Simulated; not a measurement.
# Fe6Sn2, PBE with spin-orbit coupling: a self-consistent calculation at fixed positions

Program: an electronic-structure code (development build), plane waves with its own PAW datasets. The cell matches entry 1538363 of the Crystallography Open Database, at 0.999 times its volume per atom.

## Input

Lengths are in Å, energies in eV and positions fractional. Keys for the starting density, mixing and convergence are left out.

```yaml
crystal:
  lattice:
    - [2.722625, 4.715725, 0.0]
    - [-2.722625, 4.715725, 0.0]
    - [0.0, 0.0, 4.350602]
  atoms:
    - { symbol: Fe, position: [0.849, 0.849, 0.25] }
    - { symbol: Fe, position: [0.151, 0.698, 0.75] }
    - { symbol: Fe, position: [0.302, 0.849, 0.25] }
    - { symbol: Fe, position: [0.151, 0.151, 0.75] }
    - { symbol: Fe, position: [0.849, 0.302, 0.25] }
    - { symbol: Fe, position: [0.698, 0.151, 0.75] }
    - { symbol: Sn, position: [0.3333, 0.3334, 0.25] }
    - { symbol: Sn, position: [0.6666, 0.6667, 0.75] }
kpoints:
  mp_grid: { grid: [4, 4, 4], shift: [0.0, 0.0, 0.5] }
magnetization:
  noncollinear: true
  spin_orbit: true
scf:
  occupations: { method: fermi_dirac, width: 0.0117 }
hamiltonian:
  pseudopotentials: { kind: paw_fr }
  xc: pbe
basis:
  ecutwfc: 420
```

## Result

- Free energy: -38933.2760 eV per cell, -4866.6595 eV per atom (its zero depends on the PAW datasets)
- Energy extrapolated to zero smearing: -38933.2704 eV per cell
- Valence electrons: 124
- k-points at the start of the run: 14
- Spin: spinor wavefunctions, with every site's spin moment under 0.01 μB

Electrons near each atom are the smooth valence density's integral over a sphere (radii in Å: Fe 1.40, Sn 1.40). The spheres may overlap, only waves up to 11 Å⁻¹ are summed, and the values aren't ionic charges.

| Atom | Electrons |
|---|---|
| Fe 1 | 15.82 |
| Fe 2 | 15.82 |
| Fe 3 | 15.82 |
| Fe 4 | 15.82 |
| Fe 5 | 15.82 |
| Fe 6 | 15.82 |
| Sn 7 | 12.48 |
| Sn 8 | 12.48 |

Long-wave Fourier components of the smooth valence density, as its integral over the cell times exp(-iG·r), in electrons:

| h k l | d, Å | Re | Im |
|---|---|---|---|
| 1 1 0 | 4.716 | 12.5 | 0.00 |
| 0 1 0 | 4.716 | 12.5 | 0.00 |
| 1 0 0 | 4.716 | 12.5 | 0.00 |
| 1 1 1 | 3.198 | -1.18 | 0.00 |
| 1 1 -1 | 3.198 | 1.18 | 0.00 |
| 0 1 1 | 3.198 | 1.18 | 0.00 |
| 0 1 -1 | 3.198 | -1.18 | 0.00 |
| 1 0 1 | 3.198 | 1.18 | 0.00 |
| 1 0 -1 | 3.198 | -1.18 | 0.00 |
| 1 2 0 | 2.723 | -4.73 | 0.00 |
| 2 1 0 | 2.723 | -4.73 | 0.00 |
| 1 -1 0 | 2.723 | -4.73 | 0.01 |
| 2 2 0 | 2.358 | -34.2 | 0.00 |
| 0 2 0 | 2.358 | -34.2 | 0.00 |

A later search on this cell and these settings reached a state 396 meV per atom lower, so the state above isn't the ground state.
